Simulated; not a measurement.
# Lu2, r2SCAN: a self-consistent calculation at fixed positions

Program: an electronic-structure code (development build), plane waves with its own PAW datasets. The cell is a known structure type with other elements put in, at an estimated volume. It was generated, and needn't be a real material.

## Input

Lengths are in Å, energies in eV and positions fractional. Keys for the starting density, mixing and convergence are left out.

```yaml
crystal:
  lattice:
    - [1.82116215, 3.11974921, -0.03806036]
    - [-1.8337533, 3.12701858, -0.0401295]
    - [0.00328253, -0.07161684, 5.69711958]
  atoms:
    - { symbol: Lu, position: [0.260017, 0.424889, 0.280999] }
    - { symbol: Lu, position: [0.638786, 0.734468, 0.773156] }
kpoints:
  mp_grid: { grid: [6, 6, 3], shift: [0.5, 0.5, 0.0] }
magnetization:
  spin_polarized: false
scf:
  occupations: { method: fermi_dirac }
  lower_state_search: "off"
hamiltonian:
  pseudopotentials: { kind: paw }
  xc: r2scan
basis:
  ecutwfc: 500
```

## Result

- Free energy: -29487.3142 eV per cell, -14743.6571 eV per atom (its zero depends on the PAW datasets)
- Energy extrapolated to zero smearing: -29487.2524 eV per cell
- Valence electrons: 50
- k-points at the start of the run: 54
- Spin: not polarised

Electrons near each atom are the smooth valence density's integral over a sphere (radii in Å: Lu 1.40). The spheres may overlap, only waves up to 11 Å⁻¹ are summed, and the values aren't ionic charges.

| Atom | Electrons |
|---|---|
| Lu 1 | 22.72 |
| Lu 2 | 22.72 |

Long-wave Fourier components of the smooth valence density, as its integral over the cell times exp(-iG·r), in electrons:

| h k l | d, Å | Re | Im |
|---|---|---|---|
| 0 0 1 | 5.696 | -1.08 | 0.18 |
| 0 1 0 | 3.160 | -17.4 | 9.51 |
| 1 0 0 | 3.149 | -12.4 | -4.09 |
| 1 1 0 | 3.123 | -19.2 | 3.54 |
| 0 0 2 | 2.848 | -31.2 | 11.0 |
| 0 1 -1 | 2.779 | 25.9 | -8.90 |
| 1 0 -1 | 2.770 | 26.9 | 14.3 |
| 1 1 -1 | 2.768 | -26.6 | 0.33 |
| 0 1 1 | 2.747 | -20.6 | 16.4 |
| 1 0 1 | 2.742 | -29.4 | -4.38 |
| 1 1 1 | 2.710 | 25.4 | -9.37 |
| 1 1 -2 | 2.131 | 15.9 | 2.53 |
| 0 1 -2 | 2.130 | 13.9 | -2.25 |
| 1 0 -2 | 2.125 | 6.95 | 5.38 |

This state isn't known to be the ground state.
